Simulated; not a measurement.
# O2Gd2S, PBE: a self-consistent calculation at fixed positions

Program: an electronic-structure code (development build), plane waves with its own PAW datasets. The cell is strained, with displaced atoms. It was generated, and needn't be a real material.

## Input

Lengths are in Å, energies in eV and positions fractional. Keys for the starting density, mixing and convergence are left out.

```yaml
crystal:
  lattice:
    - [1.820282, 3.158275, -0.010232]
    - [-1.988257, 3.255256, -0.017085]
    - [0.011859, -0.027292, 6.682093]
  atoms:
    - { symbol: O, position: [0.304399, 0.393096, 0.356474] }
    - { symbol: O, position: [0.63671, 0.695214, 0.607374] }
    - { symbol: Gd, position: [0.691877, 0.64555, 0.258061] }
    - { symbol: Gd, position: [0.282766, 0.429805, 0.758288] }
    - { symbol: S, position: [0.023888, 0.92294, 0.016916] }
kpoints:
  mp_grid: { grid: [6, 5, 3], shift: [0.5, 0.0, 0.0] }
magnetization:
  spin_polarized: false
scf:
  occupations: { method: fermi_dirac }
  lower_state_search: "off"
hamiltonian:
  pseudopotentials: { kind: paw }
  xc: pbe
basis:
  ecutwfc: 420
```

## Result

- Free energy: -20695.1689 eV per cell, -4139.0338 eV per atom (its zero depends on the PAW datasets)
- Energy extrapolated to zero smearing: -20694.4574 eV per cell
- Valence electrons: 54
- k-points at the start of the run: 45
- Spin: not polarised

Electrons near each atom are the smooth valence density's integral over a sphere (radii in Å: O 0.95, Gd 1.40, S 1.32). The spheres may overlap, only waves up to 11 Å⁻¹ are summed, and the values aren't ionic charges.

| Atom | Electrons |
|---|---|
| O 1 | 5.68 |
| O 2 | 5.63 |
| Gd 3 | 16.17 |
| Gd 4 | 15.99 |
| S 5 | 5.63 |

Long-wave Fourier components of the smooth valence density, as the integral over the cell of the density times exp(-iG·r), in electrons:

| h k l | d, Å | Re | Im |
|---|---|---|---|
| 0 0 1 | 6.682 | -2.90 | -1.48 |
| 0 1 0 | 3.348 | -20.0 | 7.30 |
| 0 0 2 | 3.341 | -19.8 | 1.66 |
| 1 1 0 | 3.204 | -9.44 | 2.69 |
| 1 0 0 | 3.200 | -7.95 | -1.84 |
| 0 1 -1 | 3.002 | -2.48 | 0.58 |
| 0 1 1 | 2.985 | 13.6 | -2.44 |
| 1 1 -1 | 2.898 | 17.9 | -0.23 |
| 1 0 -1 | 2.887 | -8.32 | -2.08 |
| 1 0 1 | 2.884 | 19.8 | -0.77 |
| 1 1 1 | 2.880 | -7.67 | 4.67 |
| 0 1 -2 | 2.373 | 8.77 | 2.24 |
| 0 1 2 | 2.357 | 19.7 | -4.15 |
| 1 1 -2 | 2.322 | 13.9 | -1.69 |

This state isn't known to be the ground state. Spin polarisation was switched off, and a magnetic state may lie much lower.
